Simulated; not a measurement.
# S8Pd2P2Rh2, r2SCAN: a self-consistent calculation at fixed positions

Program: an electronic-structure code (development build), plane waves with its own PAW datasets. The cell is a slab in vacuum. It was generated, and needn't be a real material.

## Input

Lengths are in Å, energies in eV and positions fractional. Keys for the starting density, mixing and convergence are left out.

```yaml
crystal:
  lattice:
    - [6.97421, 0.0, 0.0]
    - [3.555587, 6.74304, 0.0]
    - [0.0, 0.0, 17.270285]
  atoms:
    - { symbol: S, position: [0.323934, 0.697235, 0.24495] }
    - { symbol: S, position: [0.786839, 0.779323, 0.312933] }
    - { symbol: S, position: [0.716342, 0.51645, 0.126194] }
    - { symbol: S, position: [0.25077, 0.415252, 0.066988] }
    - { symbol: S, position: [0.5745, 0.204247, 0.206043] }
    - { symbol: S, position: [0.112018, 0.105466, 0.135389] }
    - { symbol: S, position: [0.80607, 0.334872, 0.307696] }
    - { symbol: S, position: [0.488936, 0.933665, 0.033408] }
    - { symbol: Pd, position: [0.396961, 0.818132, 0.139918] }
    - { symbol: Pd, position: [0.82665, 0.051705, 0.312114] }
    - { symbol: P, position: [0.623272, 0.442355, 0.225889] }
    - { symbol: P, position: [0.218772, 0.182111, 0.046872] }
    - { symbol: Rh, position: [0.139361, 0.418208, 0.219778] }
    - { symbol: Rh, position: [0.694733, 0.208731, 0.052044] }
kpoints:
  mp_grid: { grid: [3, 3, 1], shift: [0.0, 0.0, 0.0] }
magnetization:
  spin_polarized: false
scf:
  occupations: { method: cold, width: 0.0343 }
  lower_state_search: "off"
hamiltonian:
  pseudopotentials: { kind: paw }
  xc: r2scan
basis:
  ecutwfc: 500
```

## Result

- Free energy: -35559.9252 eV per cell, -2539.9947 eV per atom (its zero depends on the PAW datasets)
- Energy extrapolated to zero smearing: -35559.9253 eV per cell
- Valence electrons: 128
- k-points at the start of the run: 5
- Spin: not polarised

Electrons near each atom are the smooth valence density's integral over a sphere (radii in Å: S 1.32, Pd 1.40, P 1.39, Rh 1.40). The spheres may overlap, only waves up to 11 Å⁻¹ are summed, and the values aren't ionic charges.

| Atom | Electrons |
|---|---|
| S 1 | 5.47 |
| S 2 | 5.17 |
| S 3 | 5.52 |
| S 4 | 5.48 |
| S 5 | 5.42 |
| S 6 | 5.78 |
| S 7 | 5.99 |
| S 8 | 5.61 |
| Pd 9 | 17.82 |
| Pd 10 | 17.58 |
| P 11 | 6.08 |
| P 12 | 5.82 |
| Rh 13 | 15.70 |
| Rh 14 | 15.74 |

Long-wave Fourier components of the smooth valence density, as its integral over the cell times exp(-iG·r), in electrons:

| h k l | d, Å | Re | Im |
|---|---|---|---|
| 0 0 1 | 17.270 | 45.3 | -92.5 |
| 0 0 2 | 8.635 | -28.0 | -36.7 |
| 0 1 0 | 6.743 | 8.11 | -20.0 |
| 0 1 1 | 6.281 | -8.38 | -12.4 |
| 0 1 -1 | 6.281 | 10.7 | -9.65 |
| 1 1 0 | 6.220 | 12.6 | 0.27 |
| 1 0 0 | 6.169 | -8.79 | 9.64 |
| 1 1 1 | 5.852 | 0.74 | -19.8 |
| 1 1 -1 | 5.852 | -0.52 | -0.93 |
| 1 0 1 | 5.810 | -12.9 | -9.68 |
| 1 0 -1 | 5.810 | -24.5 | -10.3 |
| 0 0 3 | 5.757 | 4.35 | -2.24 |
| 0 1 2 | 5.315 | 7.50 | 1.73 |
| 0 1 -2 | 5.315 | 11.7 | -12.6 |

This state isn't known to be the ground state.
